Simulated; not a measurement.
# Sn2Lu2Ag2, a composed functional: a self-consistent calculation at fixed positions

Program: an electronic-structure code (development build), plane waves with its own PAW datasets. The cell is strained, with displaced atoms. It was generated, and needn't be a real material.

## Input

Lengths are in Å, energies in eV and positions fractional. Keys for the starting density, mixing and convergence are left out.

```yaml
crystal:
  lattice:
    - [4.708904, 0.013761, -0.000828]
    - [-2.342535, 4.071088, 0.000164]
    - [-0.001293, -0.00045, 7.34462]
  atoms:
    - { symbol: Sn, position: [0.342648, 0.666985, 0.257618] }
    - { symbol: Sn, position: [0.680008, 0.337407, 0.781791] }
    - { symbol: Lu, position: [0.999658, 0.990426, 0.987371] }
    - { symbol: Lu, position: [0.962155, 0.994135, 0.5065] }
    - { symbol: Ag, position: [0.331783, 0.645838, 0.695333] }
    - { symbol: Ag, position: [0.699154, 0.353715, 0.172931] }
kpoints:
  mp_grid: { grid: [3, 3, 1], shift: [0, 0, 0] }
magnetization:
  spin_polarized: false
scf:
  occupations: { method: fermi_dirac }
hamiltonian:
  pseudopotentials: { kind: paw }
  xc:
    exchange: pbe
    correlation: pbe
    exx: { coeff: 0.371, omega: 0.196 }
basis:
  ecutwfc: 420
```

## Result

The hybrid ran on the mesh above. Its free energy and density were then corrected to a 5×5×3 mesh, by adding the change that a PBE run showed between the two meshes.

- Free energy: -56719.3469 eV per cell, -9453.2245 eV per atom (its zero depends on the PAW datasets)
- Valence electrons: 116
- k-points at the start of the run: 5
- Spin: not polarised

Electrons near each atom are the smooth valence density's integral over a sphere (radii in Å: Sn 1.40, Lu 1.40, Ag 1.40). The spheres may overlap, only waves up to 11 Å⁻¹ are summed, and the values aren't ionic charges.

| Atom | Electrons |
|---|---|
| Sn 1 | 12.34 |
| Sn 2 | 12.42 |
| Lu 3 | 22.75 |
| Lu 4 | 22.68 |
| Ag 5 | 18.22 |
| Ag 6 | 18.25 |

Long-wave Fourier components of the smooth valence density, as the integral over the cell of the density times exp(-iG·r), in electrons:

| h k l | d, Å | Re | Im |
|---|---|---|---|
| 0 0 1 | 7.345 | 4.13 | 3.52 |
| 1 0 0 | 4.088 | 16.9 | 6.63 |
| 0 1 0 | 4.078 | 10.8 | 2.05 |
| 1 -1 0 | 4.068 | 14.5 | 4.84 |
| 0 0 2 | 3.672 | 0.09 | -14.9 |
| 1 0 -1 | 3.573 | -6.88 | 7.25 |
| 1 0 1 | 3.572 | 7.42 | 8.97 |
| 0 1 -1 | 3.565 | 2.78 | -12.2 |
| 0 1 1 | 3.565 | -6.54 | -8.96 |
| 1 -1 -1 | 3.559 | 4.26 | -19.8 |
| 1 -1 1 | 3.558 | -8.96 | -13.3 |
| 1 0 -2 | 2.732 | 44.1 | -0.89 |
| 1 0 2 | 2.732 | 46.1 | 11.7 |
| 0 1 -2 | 2.729 | 48.8 | -10.7 |

This state isn't known to be the ground state.
